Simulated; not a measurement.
# Sn2Ni2Co2, r2SCAN: a self-consistent calculation at fixed positions

Program: an electronic-structure code (development build), plane waves with its own PAW datasets. The cell is strained, with displaced atoms. It was generated, and needn't be a real material.

## Input

Lengths are in Å, energies in eV and positions fractional. Keys for the starting density, mixing and convergence are left out.

```yaml
crystal:
  lattice:
    - [1.987535, 3.621714, -0.059126]
    - [-2.084629, 3.677771, -0.014479]
    - [-0.056437, -0.053718, 5.069253]
  atoms:
    - { symbol: Sn, position: [0.348077, 0.313397, 0.242687] }
    - { symbol: Sn, position: [0.671994, 0.639216, 0.75434] }
    - { symbol: Ni, position: [0.331099, 0.308921, 0.737282] }
    - { symbol: Ni, position: [0.679163, 0.664494, 0.245585] }
    - { symbol: Co, position: [0.988199, 0.990914, 0.99514] }
    - { symbol: Co, position: [0.986185, 0.994179, 0.480948] }
kpoints:
  mp_grid: { grid: [5, 5, 4], shift: [0.5, 0.0, 0.0] }
magnetization:
  spin_polarized: false
scf:
  occupations: { method: gaussian, width: 0.1766 }
  lower_state_search: "off"
hamiltonian:
  pseudopotentials: { kind: paw }
  xc: r2scan
basis:
  ecutwfc: 500
```

## Result

- Free energy: -34029.7274 eV per cell, -5671.6212 eV per atom (its zero depends on the PAW datasets)
- Energy extrapolated to zero smearing: -34029.6900 eV per cell
- Valence electrons: 98
- k-points at the start of the run: 51
- Spin: not polarised

Electrons near each atom are the smooth valence density's integral over a sphere (radii in Å: Sn 1.40, Ni 1.38, Co 1.39). The spheres may overlap, only waves up to 11 Å⁻¹ are summed, and the values aren't ionic charges.

| Atom | Electrons |
|---|---|
| Sn 1 | 12.80 |
| Sn 2 | 12.74 |
| Ni 3 | 18.22 |
| Ni 4 | 18.25 |
| Co 5 | 16.93 |
| Co 6 | 16.92 |

Long-wave Fourier components of the smooth valence density, as its integral over the cell times exp(-iG·r), in electrons:

| h k l | d, Å | Re | Im |
|---|---|---|---|
| 0 0 1 | 5.067 | 0.08 | -1.39 |
| 1 1 0 | 3.648 | 1.16 | 1.88 |
| 0 1 0 | 3.597 | 4.92 | -1.25 |
| 1 0 0 | 3.514 | 4.04 | 3.25 |
| 1 1 -1 | 2.991 | 7.55 | 0.03 |
| 0 1 1 | 2.946 | 10.7 | 0.31 |
| 1 1 1 | 2.932 | -7.03 | -1.91 |
| 1 0 -1 | 2.929 | -10.4 | 2.04 |
| 0 1 -1 | 2.920 | -10.7 | 2.53 |
| 1 0 1 | 2.848 | 10.7 | 0.01 |
| 0 0 2 | 2.534 | -16.1 | 0.48 |
| 1 2 0 | 2.113 | 52.0 | 8.96 |
| 1 1 -2 | 2.102 | 36.3 | -0.85 |
| 1 0 -2 | 2.085 | 37.0 | -3.42 |

This state isn't known to be the ground state.
